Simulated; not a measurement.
# F3Mo, r2SCAN: a self-consistent calculation at fixed positions

Program: an electronic-structure code (development build), plane waves with its own PAW datasets. The cell matches entry 2311072 of the Crystallography Open Database, at 1.001 times its volume per atom.

## Input

Lengths are in Å, energies in eV and positions fractional. Keys for the starting density, mixing and convergence are left out.

```yaml
crystal:
  lattice:
    - [3.899336, 0.0, 0.0]
    - [0.0, 3.899336, 0.0]
    - [0.0, 0.0, 3.899336]
  atoms:
    - { symbol: F, position: [0.5, 0.0, 0.0] }
    - { symbol: F, position: [0.0, 0.5, 0.0] }
    - { symbol: F, position: [0.0, 0.0, 0.5] }
    - { symbol: Mo, position: [0.0, 0.0, 0.0] }
kpoints:
  mp_grid: { grid: [5, 5, 5], shift: [0.0, 0.0, 0.0] }
magnetization:
  spin_polarized: false
scf:
  occupations: { method: fermi_dirac }
  lower_state_search: "off"
hamiltonian:
  pseudopotentials: { kind: paw }
  xc: r2scan
basis:
  ecutwfc: 500
```

## Result

- Free energy: -7396.8187 eV per cell, -1849.2047 eV per atom (its zero depends on the PAW datasets)
- Energy extrapolated to zero smearing: -7396.7628 eV per cell
- Valence electrons: 35
- k-points at the start of the run: 10
- Spin: not polarised

Electrons near each atom are the smooth valence density's integral over a sphere (radii in Å: F 0.96, Mo 1.40). The spheres may overlap, only waves up to 11 Å⁻¹ are summed, and the values aren't ionic charges.

| Atom | Electrons |
|---|---|
| F 1 | 6.84 |
| F 2 | 6.84 |
| F 3 | 6.84 |
| Mo 4 | 13.41 |

Long-wave Fourier components of the smooth valence density, as the integral over the cell of the density times exp(-iG·r), in electrons:

| h k l | d, Å | Re | Im |
|---|---|---|---|
| 0 0 1 | 3.899 | 15.5 | 0.00 |
| 0 1 0 | 3.899 | 15.5 | 0.00 |
| 1 0 0 | 3.899 | 15.5 | 0.00 |
| 0 1 1 | 2.757 | 1.80 | 0.00 |
| 0 1 -1 | 2.757 | 1.80 | 0.00 |
| 1 0 1 | 2.757 | 1.80 | 0.00 |
| 1 0 -1 | 2.757 | 1.80 | 0.00 |
| 1 1 0 | 2.757 | 1.80 | 0.00 |
| 1 -1 0 | 2.757 | 1.80 | 0.00 |
| 1 1 1 | 2.251 | -8.02 | 0.00 |
| 1 1 -1 | 2.251 | -8.02 | 0.00 |
| 1 -1 1 | 2.251 | -8.02 | 0.00 |
| 1 -1 -1 | 2.251 | -8.02 | 0.00 |
| 0 0 2 | 1.950 | 15.9 | 0.00 |

This state isn't known to be the ground state.
